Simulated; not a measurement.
# Sc10Ga6, r2SCAN: a self-consistent calculation at fixed positions

Program: an electronic-structure code (development build), plane waves with its own PAW datasets. The cell is a known structure type with other elements put in, then strained and with its atoms displaced. It was generated, and needn't be a real material.

## Input

Lengths are in Å, energies in eV and positions fractional. Keys for the starting density, mixing and convergence are left out.

```yaml
crystal:
  lattice:
    - [-0.016502, 7.117666, -0.017143]
    - [7.085299, -0.016502, 0.009529]
    - [3.525641, 3.566339, -6.520995]
  atoms:
    - { symbol: Sc, position: [0.812095, 0.345267, 0.72246] }
    - { symbol: Sc, position: [0.281918, 0.46709, 0.70267] }
    - { symbol: Sc, position: [0.459395, 0.909113, 0.77845] }
    - { symbol: Sc, position: [0.001701, 0.890902, 0.698435] }
    - { symbol: Sc, position: [0.682523, 0.491221, 0.289759] }
    - { symbol: Sc, position: [0.162374, 0.654633, 0.33685] }
    - { symbol: Sc, position: [0.034963, 0.173077, 0.291308] }
    - { symbol: Sc, position: [0.566207, 0.992043, 0.296734] }
    - { symbol: Sc, position: [0.058507, 0.010245, 0.965741] }
    - { symbol: Sc, position: [0.509487, 0.483104, 0.995588] }
    - { symbol: Ga, position: [0.269304, 0.263904, 0.538095] }
    - { symbol: Ga, position: [0.751113, 0.763534, 0.475306] }
    - { symbol: Ga, position: [0.826857, 0.377577, 0.0243] }
    - { symbol: Ga, position: [0.365413, 0.138639, 0.020664] }
    - { symbol: Ga, position: [0.094294, 0.622427, 0.987174] }
    - { symbol: Ga, position: [0.56969, 0.872495, 0.009953] }
kpoints:
  mp_grid: { grid: [3, 3, 3], shift: [0.5, 0.0, 0.0] }
magnetization:
  spin_polarized: false
scf:
  occupations: { method: fermi_dirac }
  lower_state_search: "off"
hamiltonian:
  pseudopotentials: { kind: paw }
  xc: r2scan
basis:
  ecutwfc: 500
```

## Result

- Free energy: -44151.5830 eV per cell, -2759.4739 eV per atom (its zero depends on the PAW datasets)
- Energy extrapolated to zero smearing: -44151.3858 eV per cell
- Valence electrons: 188
- k-points at the start of the run: 14
- Spin: not polarised

Electrons near each atom are the smooth valence density's integral over a sphere (radii in Å: Sc 1.40, Ga 1.40). The spheres may overlap, only waves up to 11 Å⁻¹ are summed, and the values aren't ionic charges.

| Atom | Electrons |
|---|---|
| Sc 1 | 9.52 |
| Sc 2 | 9.57 |
| Sc 3 | 9.72 |
| Sc 4 | 9.48 |
| Sc 5 | 9.55 |
| Sc 6 | 9.40 |
| Sc 7 | 9.46 |
| Sc 8 | 9.50 |
| Sc 9 | 9.63 |
| Sc 10 | 9.69 |
| Ga 11 | 12.39 |
| Ga 12 | 12.21 |
| Ga 13 | 12.62 |
| Ga 14 | 12.55 |
| Ga 15 | 12.47 |
| Ga 16 | 12.51 |

Long-wave Fourier components of the smooth valence density, as its integral over the cell times exp(-iG·r), in electrons:

| h k l | d, Å | Re | Im |
|---|---|---|---|
| 0 0 1 | 6.517 | 24.6 | 1.37 |
| 1 0 1 | 6.260 | 3.52 | 2.79 |
| 1 0 0 | 6.234 | -1.59 | -3.39 |
| 0 1 0 | 6.232 | -1.39 | -1.41 |
| 0 1 1 | 6.218 | 2.29 | -1.70 |
| 1 -1 0 | 5.033 | 1.18 | -3.37 |
| 1 1 1 | 5.010 | 4.07 | -8.60 |
| 1 -1 1 | 3.994 | -27.4 | -7.47 |
| 1 1 2 | 3.975 | -25.1 | 7.70 |
| 1 -1 -1 | 3.973 | -25.5 | -13.2 |
| 1 1 0 | 3.969 | -18.9 | -7.08 |
| 1 0 2 | 3.716 | -9.52 | -3.54 |
| 0 1 -1 | 3.708 | 2.23 | -3.76 |
| 1 0 -1 | 3.700 | -17.4 | -3.46 |

This state isn't known to be the ground state.
